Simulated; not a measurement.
# HB, PBE: a self-consistent calculation at fixed positions

Program: an electronic-structure code (development build), plane waves with its own PAW datasets. The system is an isolated atom, molecule or cluster in a periodic box.

## Input

Lengths are in Å, energies in eV and positions fractional. Keys for the starting density, mixing and convergence are left out.

```yaml
crystal:
  lattice:
    - [8.270599, 0.0, 0.0]
    - [0.0, 8.270599, 0.0]
    - [0.0, 0.0, 8.270599]
  atoms:
    - { symbol: H, position: [0.5, 0.5, 0.431284932], spin: 1.0 }
    - { symbol: B, position: [0.5, 0.5, 0.568715068], spin: 1.0 }
kpoints:
  mp_grid: { grid: [1, 1, 1], shift: [0.0, 0.0, 0.0] }
magnetization:
  spin_polarized: true
scf:
  occupations: { method: gaussian, width: 0.1965 }
hamiltonian:
  pseudopotentials: { kind: paw }
  xc: pbe
basis:
  ecutwfc: 420
```

## Result

- Free energy: -166.6783 eV per cell, -83.3391 eV per atom (its zero depends on the PAW datasets)
- Energy extrapolated to zero smearing: -166.6783 eV per cell
- Valence electrons: 4
- k-points at the start of the run: 1 (the crystal's symmetry wasn't imposed)
- Spin: collinear, with every site's spin moment under 0.01 μB

Electrons near each atom are the smooth valence density's integral over a sphere (radii in Å: H 0.66, B 1.15). The spheres may overlap, only waves up to 11 Å⁻¹ are summed, and the values aren't ionic charges.

| Atom | Electrons |
|---|---|
| H 1 | 0.86 |
| B 2 | 2.36 |

Long-wave Fourier components of the smooth valence density, as its integral over the cell times exp(-iG·r), in electrons:

| h k l | d, Å | Re | Im |
|---|---|---|---|
| 0 0 1 | 8.271 | -3.08 | 0.87 |
| 0 1 0 | 8.271 | -3.62 | 0.00 |
| 1 0 0 | 8.271 | -3.62 | 0.00 |
| 0 1 1 | 5.848 | 2.82 | -0.74 |
| 0 1 -1 | 5.848 | 2.82 | 0.74 |
| 1 0 1 | 5.848 | 2.82 | -0.74 |
| 1 0 -1 | 5.848 | 2.82 | 0.74 |
| 1 1 0 | 5.848 | 3.31 | 0.00 |
| 1 -1 0 | 5.848 | 3.28 | 0.00 |
| 1 1 1 | 4.775 | -2.60 | 0.64 |
| 1 1 -1 | 4.775 | -2.60 | -0.64 |
| 1 -1 1 | 4.775 | -2.58 | 0.62 |
| 1 -1 -1 | 4.775 | -2.58 | -0.62 |
| 0 0 2 | 4.135 | 1.35 | -0.76 |

This state isn't known to be the ground state.
